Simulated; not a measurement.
# Ti2Pt6, PBE +U with spin-orbit coupling: a self-consistent calculation at fixed positions

Program: an electronic-structure code (development build), plane waves with its own PAW datasets. The cell matches entry 1539263 of the Crystallography Open Database, at 1.023 times its volume per atom.

## Input

Lengths are in Å, energies in eV and positions fractional. Keys for the starting density, mixing and convergence are left out.

```yaml
crystal:
  lattice:
    - [7.85356299, 0.0, 0.0]
    - [0.0, 3.9267815, 0.0]
    - [0.0, 0.0, 3.9267815]
  atoms:
    - { symbol: Ti, position: [0.0, 0.0, 0.0], spin: 1, spin_axis: [1.0, 0.0, 0.0] }
    - { symbol: Ti, position: [0.5, 0.0, 0.0], spin: 1, spin_axis: [1.0, 0.0, 0.0] }
    - { symbol: Pt, position: [0.0, 0.5, 0.5] }
    - { symbol: Pt, position: [0.5, 0.5, 0.5] }
    - { symbol: Pt, position: [0.25, 0.0, 0.5] }
    - { symbol: Pt, position: [0.75, 0.0, 0.5] }
    - { symbol: Pt, position: [0.25, 0.5, 0.0] }
    - { symbol: Pt, position: [0.75, 0.5, 0.0] }
kpoints:
  mp_grid: { grid: [3, 5, 5], shift: [0.0, 0.0, 0.0] }
magnetization:
  noncollinear: true
  spin_orbit: true
scf:
  occupations: { method: gaussian, width: 0.1851 }
hamiltonian:
  pseudopotentials: { kind: paw_fr }
  xc: pbe
  hubbard:
    projectors: all-electron-ortho-atomic
    sites: [{ species: Ti, l: d, u_eff: 2.41 }]
basis:
  ecutwfc: 420
```

## Result

- Free energy: -80347.2407 eV per cell, -10043.4051 eV per atom (its zero depends on the PAW datasets)
- Energy extrapolated to zero smearing: -80347.2151 eV per cell
- Valence electrons: 132
- k-points at the start of the run: 12
- Spin: spinor wavefunctions, with every site's spin moment under 0.01 μB

Electrons near each atom are the smooth valence density's integral over a sphere (radii in Å: Ti 1.40, Pt 1.40). The spheres may overlap, only waves up to 11 Å⁻¹ are summed, and the values aren't ionic charges.

| Atom | Electrons |
|---|---|
| Ti 1 | 10.95 |
| Ti 2 | 10.95 |
| Pt 3 | 17.15 |
| Pt 4 | 17.15 |
| Pt 5 | 17.15 |
| Pt 6 | 17.15 |
| Pt 7 | 17.15 |
| Pt 8 | 17.15 |

Eigenvalues of the Hubbard occupation matrices (spin and orbital together):

- Ti 1 3d: 0.21 0.21 0.21 0.21 0.29 0.29 0.33 0.33 0.33 0.33
- Ti 2 3d: 0.21 0.21 0.21 0.21 0.29 0.29 0.33 0.33 0.33 0.33

Long-wave Fourier components of the smooth valence density, as its integral over the cell times exp(-iG·r), in electrons:

| h k l | d, Å | Re | Im |
|---|---|---|---|
| 0 0 1 | 3.927 | -9.18 | 0.00 |
| 0 1 0 | 3.927 | -9.18 | 0.00 |
| 2 0 0 | 3.927 | -9.18 | 0.00 |
| 0 1 1 | 2.777 | -6.60 | 0.00 |
| 0 1 -1 | 2.777 | -6.60 | 0.00 |
| 2 0 1 | 2.777 | -6.60 | 0.00 |
| 2 0 -1 | 2.777 | -6.60 | 0.00 |
| 2 1 0 | 2.777 | -6.60 | 0.00 |
| 2 -1 0 | 2.777 | -6.60 | 0.00 |
| 2 1 1 | 2.267 | 57.5 | 0.00 |
| 2 1 -1 | 2.267 | 57.5 | 0.00 |
| 2 -1 1 | 2.267 | 57.5 | 0.00 |
| 2 -1 -1 | 2.267 | 57.5 | 0.00 |
| 0 0 2 | 1.963 | 46.0 | 0.00 |

This state isn't known to be the ground state.
